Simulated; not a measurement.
# Cu4LuSi2, r2SCAN +U: a self-consistent calculation at fixed positions

Program: an electronic-structure code (development build), plane waves with its own PAW datasets. The cell is a known structure type with other elements put in, at an estimated volume. It was generated, and needn't be a real material.

## Input

Lengths are in Å, energies in eV and positions fractional. Keys for the starting density, mixing and convergence are left out.

```yaml
crystal:
  lattice:
    - [3.92204509, 0.0, 0.0]
    - [-1.96102254, 3.39659614, 0.0]
    - [-1.96102254, 1.13219904, 7.23651424]
  atoms:
    - { symbol: Cu, position: [0.4378, 0.5622, 0.3134] }
    - { symbol: Cu, position: [0.5622, 0.4378, 0.6866] }
    - { symbol: Cu, position: [0.1435, 0.8565, 0.4305] }
    - { symbol: Cu, position: [0.8565, 0.1435, 0.5695] }
    - { symbol: Lu, position: [0.0, 0.0, 0.0] }
    - { symbol: Si, position: [0.2493, 0.7507, 0.7479] }
    - { symbol: Si, position: [0.7507, 0.2493, 0.2521] }
kpoints:
  mp_grid: { grid: [5, 5, 3], shift: [0.0, 0.0, 0.0] }
magnetization:
  spin_polarized: false
scf:
  occupations: { method: fermi_dirac, width: 0.118 }
  lower_state_search: "off"
hamiltonian:
  pseudopotentials: { kind: paw }
  xc: r2scan
  hubbard:
    projectors: all-electron-ortho-atomic
    sites: [{ species: Cu, l: d, u_eff: 1.26 }]
basis:
  ecutwfc: 500
```

## Result

- Free energy: -42548.4316 eV per cell, -6078.3474 eV per atom (its zero depends on the PAW datasets)
- Energy extrapolated to zero smearing: -42548.3934 eV per cell
- Valence electrons: 109
- k-points at the start of the run: 24
- Spin: not polarised

Electrons near each atom are the smooth valence density's integral over a sphere (radii in Å: Cu 1.40, Lu 1.40, Si 1.40). The spheres may overlap, only waves up to 11 Å⁻¹ are summed, and the values aren't ionic charges.

| Atom | Electrons |
|---|---|
| Cu 1 | 19.11 |
| Cu 2 | 19.11 |
| Cu 3 | 19.10 |
| Cu 4 | 19.10 |
| Lu 5 | 22.88 |
| Si 6 | 3.76 |
| Si 7 | 3.76 |

Eigenvalues of the Hubbard occupation matrices (for one spin):

- Cu 1 3d: 0.96 0.96 0.98 0.98 0.98
- Cu 2 3d: 0.96 0.96 0.98 0.98 0.98
- Cu 3 3d: 0.96 0.97 0.97 0.98 0.98
- Cu 4 3d: 0.96 0.97 0.97 0.98 0.98

Long-wave Fourier components of the smooth valence density, as its integral over the cell times exp(-iG·r), in electrons:

| h k l | d, Å | Re | Im |
|---|---|---|---|
| 0 0 1 | 7.237 | -23.7 | 0.00 |
| 0 0 2 | 3.618 | 13.7 | 0.00 |
| 0 1 0 | 3.356 | 8.92 | 0.00 |
| 1 0 0 | 3.356 | 8.92 | 0.00 |
| 1 -1 -1 | 3.356 | 8.92 | 0.00 |
| 0 1 1 | 3.242 | 29.7 | 0.00 |
| 1 0 -1 | 3.242 | 29.7 | 0.00 |
| 1 -1 0 | 3.242 | 29.7 | 0.00 |
| 0 1 -1 | 2.879 | -6.76 | 0.00 |
| 1 0 1 | 2.879 | -6.76 | 0.00 |
| 1 -1 -2 | 2.879 | -6.76 | 0.00 |
| 1 -1 1 | 2.675 | 20.7 | 0.00 |
| 0 1 2 | 2.675 | 20.7 | 0.00 |
| 1 0 -2 | 2.675 | 20.7 | 0.00 |

This state isn't known to be the ground state.
